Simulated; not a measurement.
# Br6Au2Rb2, r2SCAN: a self-consistent calculation at fixed positions

Program: an electronic-structure code (development build), plane waves with its own PAW datasets. The cell is strained, with displaced atoms. It was generated, and needn't be a real material.

## Input

Lengths are in Å, energies in eV and positions fractional. Keys for the starting density, mixing and convergence are left out.

```yaml
crystal:
  lattice:
    - [-0.00071, 7.319683, -0.198433]
    - [3.282486, -3.810764, 5.599952]
    - [5.811793, 3.809929, -5.753148]
  atoms:
    - { symbol: Br, position: [0.290832, 0.22629, 0.611381] }
    - { symbol: Br, position: [0.697973, 0.771458, 0.366696] }
    - { symbol: Au, position: [0.967869, 0.951703, 0.982791] }
    - { symbol: Rb, position: [0.761815, 0.276173, 0.750861] }
    - { symbol: Rb, position: [0.195644, 0.751787, 0.266002] }
    - { symbol: Au, position: [0.5258, 0.539562, 0.506023] }
    - { symbol: Br, position: [0.298341, 0.217458, 0.17256] }
    - { symbol: Br, position: [0.186109, 0.731887, 0.834276] }
    - { symbol: Br, position: [0.765215, 0.777841, 0.788266] }
    - { symbol: Br, position: [0.803534, 0.225618, 0.174371] }
kpoints:
  mp_grid: { grid: [3, 3, 3], shift: [0.5, 0.0, 0.0] }
magnetization:
  spin_polarized: false
scf:
  occupations: { method: fermi_dirac }
  lower_state_search: "off"
hamiltonian:
  pseudopotentials: { kind: paw }
  xc: r2scan
basis:
  ecutwfc: 500
```

## Result

- Free energy: -49647.7660 eV per cell, -4964.7766 eV per atom (its zero depends on the PAW datasets)
- Energy extrapolated to zero smearing: -49647.7498 eV per cell
- Valence electrons: 98
- k-points at the start of the run: 14
- Spin: not polarised

Electrons near each atom are the smooth valence density's integral over a sphere (radii in Å: Br 1.40, Au 1.40, Rb 1.40). The spheres may overlap, only waves up to 11 Å⁻¹ are summed, and the values aren't ionic charges.

| Atom | Electrons |
|---|---|
| Br 1 | 6.21 |
| Br 2 | 6.64 |
| Au 3 | 17.81 |
| Rb 4 | 7.44 |
| Rb 5 | 7.44 |
| Au 6 | 18.24 |
| Br 7 | 5.97 |
| Br 8 | 6.08 |
| Br 9 | 6.18 |
| Br 10 | 6.04 |

Long-wave Fourier components of the smooth valence density, as its integral over the cell times exp(-iG·r), in electrons:

| h k l | d, Å | Re | Im |
|---|---|---|---|
| 0 0 1 | 7.886 | 0.57 | 2.28 |
| 1 -1 1 | 6.264 | -5.93 | -1.25 |
| 0 1 0 | 6.228 | 2.66 | 9.11 |
| 1 0 0 | 5.959 | 2.31 | 6.50 |
| 1 -1 0 | 5.668 | 29.4 | -4.20 |
| 1 0 1 | 5.598 | 27.8 | 2.49 |
| 0 1 -1 | 5.549 | 29.8 | 1.13 |
| 0 1 1 | 4.417 | 29.2 | -1.56 |
| 1 -1 2 | 4.385 | 36.8 | 1.20 |
| 1 0 -1 | 4.204 | 37.6 | -1.12 |
| 0 0 2 | 3.943 | 6.64 | 1.85 |
| 1 0 2 | 3.840 | -9.98 | 7.27 |
| 1 -1 -1 | 3.809 | -7.84 | -4.94 |
| 1 -2 1 | 3.763 | 28.7 | 3.26 |

This state isn't known to be the ground state.
